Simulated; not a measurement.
# Au2Cl6Cs2, r2SCAN: a self-consistent calculation at fixed positions

Program: an electronic-structure code (development build), plane waves with its own PAW datasets. The cell is disordered. It was generated, and needn't be a real material.

## Input

Lengths are in Å, energies in eV and positions fractional. Keys for the starting density, mixing and convergence are left out.

```yaml
crystal:
  lattice:
    - [6.222836, 3.220144, 0.476319]
    - [-1.593323, 5.508104, -0.145159]
    - [-0.322668, 0.180005, 7.989311]
  atoms:
    - { symbol: Au, position: [0.396424, 0.949564, 0.49539] }
    - { symbol: Au, position: [0.319895, 0.089156, 0.852013] }
    - { symbol: Cl, position: [0.300972, 0.336678, 0.283803] }
    - { symbol: Cl, position: [0.333968, 0.456867, 0.637244] }
    - { symbol: Cl, position: [0.025521, 0.740669, 0.598518] }
    - { symbol: Cl, position: [0.709631, 0.600192, 0.398752] }
    - { symbol: Cl, position: [0.673112, 0.234129, 0.565342] }
    - { symbol: Cl, position: [0.804061, 0.979024, 0.808459] }
    - { symbol: Cs, position: [0.60918, 0.52148, 0.982631] }
    - { symbol: Cs, position: [0.01743, 0.921675, 0.192519] }
kpoints:
  mp_grid: { grid: [3, 3, 3], shift: [0.5, 0.0, 0.0] }
magnetization:
  spin_polarized: false
scf:
  occupations: { method: fermi_dirac }
  lower_state_search: "off"
hamiltonian:
  pseudopotentials: { kind: paw }
  xc: r2scan
basis:
  ecutwfc: 500
```

## Result

- Free energy: -44203.0097 eV per cell, -4420.3010 eV per atom (its zero depends on the PAW datasets)
- Energy extrapolated to zero smearing: -44202.8971 eV per cell
- Valence electrons: 98
- k-points at the start of the run: 14
- Spin: not polarised

Electrons near each atom are the smooth valence density's integral over a sphere (radii in Å: Au 1.40, Cl 1.28, Cs 1.40). The spheres may overlap, only waves up to 11 Å⁻¹ are summed, and the values aren't ionic charges.

| Atom | Electrons |
|---|---|
| Au 1 | 17.54 |
| Au 2 | 17.64 |
| Cl 3 | 6.16 |
| Cl 4 | 6.07 |
| Cl 5 | 6.07 |
| Cl 6 | 6.13 |
| Cl 7 | 6.09 |
| Cl 8 | 6.15 |
| Cs 9 | 6.69 |
| Cs 10 | 6.68 |

Long-wave Fourier components of the smooth valence density, as the integral over the cell of the density times exp(-iG·r), in electrons:

| h k l | d, Å | Re | Im |
|---|---|---|---|
| 0 0 1 | 7.991 | -16.4 | 14.4 |
| 1 0 0 | 6.886 | -20.8 | -17.3 |
| 0 1 0 | 5.628 | 21.5 | -2.16 |
| 1 0 1 | 5.327 | 13.5 | -4.26 |
| 1 0 -1 | 5.112 | 2.37 | 9.09 |
| 1 1 0 | 4.838 | -11.1 | -5.48 |
| 0 1 -1 | 4.603 | -7.12 | -19.3 |
| 0 1 1 | 4.600 | 4.36 | 3.44 |
| 1 1 1 | 4.192 | 0.66 | -5.79 |
| 1 1 -1 | 4.087 | 6.03 | 5.06 |
| 1 -1 0 | 3.997 | 4.64 | -24.8 |
| 0 0 2 | 3.995 | 8.54 | 9.91 |
| 1 -1 1 | 3.611 | 23.1 | -5.59 |
| 1 -1 -1 | 3.540 | 12.5 | 5.08 |

This state isn't known to be the ground state.
